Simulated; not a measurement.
# SmH2, PBE +U: a self-consistent calculation at fixed positions

Program: an electronic-structure code (development build), plane waves with its own PAW datasets. The cell matches entry 9009040 of the Crystallography Open Database, at 1.034 times its volume per atom.

## Input

Lengths are in Å, energies in eV and positions fractional. Keys for the starting density, mixing and convergence are left out.

```yaml
crystal:
  lattice:
    - [0.0, 2.718325, 2.718325]
    - [2.718325, 0.0, 2.718325]
    - [2.718325, 2.718325, 0.0]
  atoms:
    - { symbol: Sm, position: [0.0, 0.0, 0.0] }
    - { symbol: H, position: [0.25, 0.25, 0.25] }
    - { symbol: H, position: [0.75, 0.75, 0.75] }
kpoints:
  mp_grid: { grid: [6, 6, 6], shift: [0.0, 0.0, 0.0] }
magnetization:
  spin_polarized: false
scf:
  occupations: { method: fermi_dirac }
hamiltonian:
  pseudopotentials: { kind: paw }
  xc: pbe
  hubbard:
    projectors: all-electron-ortho-atomic
    sites: [{ species: Sm, l: f, u_eff: 4.96 }]
basis:
  ecutwfc: 420
```

## Result

- Free energy: -8272.0124 eV per cell, -2757.3375 eV per atom (its zero depends on the PAW datasets)
- Energy extrapolated to zero smearing: -8271.9729 eV per cell
- Valence electrons: 18
- k-points at the start of the run: 112 (the crystal's symmetry wasn't imposed)
- Spin: not polarised

Electrons near each atom are the smooth valence density's integral over a sphere (radii in Å: Sm 1.40, H 0.66). The spheres may overlap, only waves up to 11 Å⁻¹ are summed, and the values aren't ionic charges.

| Atom | Electrons |
|---|---|
| Sm 1 | 13.78 |
| H 2 | 0.69 |
| H 3 | 0.69 |

Eigenvalues of the Hubbard occupation matrices (for one spin):

- Sm 1 4f: 0.00 0.00 0.00 0.01 0.96 0.96 0.96

Long-wave Fourier components of the smooth valence density, as its integral over the cell times exp(-iG·r), in electrons:

| h k l | d, Å | Re | Im |
|---|---|---|---|
| 0 0 1 | 3.139 | 9.19 | 0.00 |
| 0 1 0 | 3.139 | 9.19 | 0.00 |
| 1 0 0 | 3.139 | 9.19 | 0.00 |
| 1 1 1 | 3.139 | 9.19 | 0.00 |
| 0 1 1 | 2.718 | 6.45 | 0.00 |
| 1 0 1 | 2.718 | 6.45 | 0.00 |
| 1 1 0 | 2.718 | 6.45 | 0.00 |
| 0 1 -1 | 1.922 | 5.77 | 0.00 |
| 1 0 -1 | 1.922 | 5.77 | 0.00 |
| 1 1 2 | 1.922 | 5.77 | 0.00 |
| 1 2 1 | 1.922 | 5.77 | 0.00 |
| 1 -1 0 | 1.922 | 5.77 | 0.00 |
| 2 1 1 | 1.922 | 5.77 | 0.00 |
| 0 1 2 | 1.639 | 3.40 | 0.00 |

This state isn't known to be the ground state.
